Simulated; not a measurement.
# Br2Li2O4H7, PBE: a self-consistent calculation at fixed positions

Program: an electronic-structure code (development build), plane waves with its own PAW datasets. The cell is a crystal's, with a point defect. It was generated, and needn't be a real material.

## Input

Lengths are in Å, energies in eV and positions fractional. Keys for the starting density, mixing and convergence are left out.

```yaml
crystal:
  lattice:
    - [5.22094, 0.013534, 0.00033]
    - [2.572666, 6.048484, 0.003577]
    - [1.083988, 2.969293, 5.889369]
  atoms:
    - { symbol: Br, position: [0.235833, 0.129501, 0.232004] }
    - { symbol: Br, position: [0.741283, 0.866676, 0.774562] }
    - { symbol: Li, position: [0.308055, 0.398588, 0.482726] }
    - { symbol: Li, position: [0.699269, 0.585353, 0.537847] }
    - { symbol: O, position: [0.981498, 0.708427, 0.29244] }
    - { symbol: O, position: [0.007933, 0.278812, 0.696724] }
    - { symbol: O, position: [0.594367, 0.482296, 0.304546] }
    - { symbol: O, position: [0.392527, 0.511095, 0.69603] }
    - { symbol: H, position: [0.975234, 0.716015, 0.167338] }
    - { symbol: H, position: [0.063307, 0.811363, 0.299428] }
    - { symbol: H, position: [0.914186, 0.184789, 0.718369] }
    - { symbol: H, position: [0.568581, 0.637685, 0.165802] }
    - { symbol: H, position: [0.432161, 0.366755, 0.832018] }
    - { symbol: H, position: [0.72828, 0.352327, 0.266891] }
    - { symbol: H, position: [0.264061, 0.643544, 0.73944] }
kpoints:
  mp_grid: { grid: [4, 4, 3], shift: [0.0, 0.5, 0.5] }
magnetization:
  spin_polarized: false
scf:
  occupations: { method: fermi_dirac, width: 0.0256 }
  lower_state_search: "off"
hamiltonian:
  pseudopotentials: { kind: paw }
  xc: pbe
basis:
  ecutwfc: 420
```

## Result

- Free energy: -8360.7216 eV per cell, -557.3814 eV per atom (its zero depends on the PAW datasets)
- Energy extrapolated to zero smearing: -8360.7070 eV per cell
- Valence electrons: 51
- k-points at the start of the run: 24
- Spin: not polarised

Electrons near each atom are the smooth valence density's integral over a sphere (radii in Å: Br 1.40, Li 1.40, O 0.95, H 0.66). The spheres may overlap, only waves up to 11 Å⁻¹ are summed, and the values aren't ionic charges.

| Atom | Electrons |
|---|---|
| Br 1 | 5.96 |
| Br 2 | 6.02 |
| Li 3 | 3.44 |
| Li 4 | 3.44 |
| O 5 | 6.18 |
| O 6 | 5.79 |
| O 7 | 6.02 |
| O 8 | 6.04 |
| H 9 | 1.53 |
| H 10 | 1.08 |
| H 11 | 1.33 |
| H 12 | 1.01 |
| H 13 | 1.15 |
| H 14 | 1.01 |
| H 15 | 0.95 |

Long-wave Fourier components of the smooth valence density, as its integral over the cell times exp(-iG·r), in electrons:

| h k l | d, Å | Re | Im |
|---|---|---|---|
| 0 0 1 | 5.888 | -9.87 | -0.34 |
| 0 1 0 | 5.394 | -11.7 | 0.22 |
| 0 1 1 | 5.356 | 11.7 | 1.36 |
| 1 0 0 | 4.797 | 1.38 | 0.31 |
| 1 1 0 | 4.487 | 0.19 | 0.37 |
| 1 1 1 | 4.379 | -3.67 | 0.61 |
| 1 0 -1 | 3.771 | 1.57 | 1.20 |
| 1 0 1 | 3.669 | -0.27 | -0.69 |
| 0 1 -1 | 3.305 | 3.07 | 0.76 |
| 0 1 2 | 3.279 | -2.15 | -0.06 |
| 1 2 1 | 3.182 | 2.26 | 0.42 |
| 1 -1 -1 | 3.094 | 16.1 | -0.07 |
| 1 1 -1 | 3.088 | -2.02 | 0.18 |
| 1 -1 0 | 3.072 | 13.2 | -0.26 |

This state isn't known to be the ground state.
